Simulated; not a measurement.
# Cu2ZnSnS4, r2SCAN +U: a self-consistent calculation at fixed positions

Program: an electronic-structure code (development build), plane waves with its own PAW datasets. The cell matches entry 4328658 of the Crystallography Open Database, at 0.999 times its volume per atom.

## Input

Lengths are in Å, energies in eV and positions fractional. Keys for the starting density, mixing and convergence are left out.

```yaml
crystal:
  lattice:
    - [0.0, 5.432666, 0.0]
    - [5.432666, 0.0, 0.0]
    - [2.716333, 2.716333, -5.423269]
  atoms:
    - { symbol: Cu, position: [0.0, 0.0, 0.0] }
    - { symbol: Cu, position: [0.75, 0.25, 0.5] }
    - { symbol: Zn, position: [0.25, 0.75, 0.5] }
    - { symbol: Sn, position: [0.5, 0.5, 0.0] }
    - { symbol: S, position: [0.37161, 0.88441, 0.74358] }
    - { symbol: S, position: [0.11559, 0.11519, 0.25642] }
    - { symbol: S, position: [0.88481, 0.37201, 0.74358] }
    - { symbol: S, position: [0.62799, 0.62839, 0.25642] }
kpoints:
  mp_grid: { grid: [4, 4, 4], shift: [0.0, 0.0, 0.0] }
magnetization:
  spin_polarized: true
scf:
  occupations: { method: fermi_dirac, width: 0.0556 }
hamiltonian:
  pseudopotentials: { kind: paw }
  xc: r2scan
  hubbard:
    projectors: all-electron-ortho-atomic
    sites: [{ species: Cu, l: d, u_eff: 3.04 }]
    double_counting: amf
basis:
  ecutwfc: 500
```

## Result

- Free energy: -26254.5988 eV per cell, -3281.8249 eV per atom (its zero depends on the PAW datasets)
- Energy extrapolated to zero smearing: -26254.5988 eV per cell
- Valence electrons: 88
- k-points at the start of the run: 14
- Spin: collinear, with every site's spin moment under 0.01 μB

Electrons near each atom are the smooth valence density's integral over a sphere (radii in Å: Cu 1.40, Zn 1.40, Sn 1.40, S 1.32). The spheres may overlap, only waves up to 11 Å⁻¹ are summed, and the values aren't ionic charges.

| Atom | Electrons |
|---|---|
| Cu 1 | 18.65 |
| Cu 2 | 18.68 |
| Zn 3 | 11.47 |
| Sn 4 | 12.35 |
| S 5 | 5.47 |
| S 6 | 5.47 |
| S 7 | 5.47 |
| S 8 | 5.47 |

Long-wave Fourier components of the smooth valence density, as its integral over the cell times exp(-iG·r), in electrons:

| h k l | d, Å | Re | Im |
|---|---|---|---|
| 0 0 1 | 5.423 | 0.13 | 0.00 |
| 0 1 0 | 4.857 | 6.62 | -6.78 |
| 0 1 1 | 4.857 | 6.62 | 6.78 |
| 1 0 0 | 4.857 | 6.62 | 6.78 |
| 1 0 1 | 4.857 | 6.62 | -6.78 |
| 1 1 1 | 3.841 | 0.17 | 0.00 |
| 1 -1 0 | 3.841 | 0.17 | 0.00 |
| 1 1 0 | 3.135 | 46.7 | -11.3 |
| 1 1 2 | 3.135 | 46.7 | 11.3 |
| 1 -1 1 | 3.135 | 46.7 | -11.3 |
| 1 -1 -1 | 3.135 | 46.7 | 11.3 |
| 0 1 2 | 3.010 | 6.29 | -6.23 |
| 0 1 -1 | 3.010 | 6.29 | 6.23 |
| 1 0 2 | 3.010 | 6.29 | 6.23 |

This state isn't known to be the ground state.
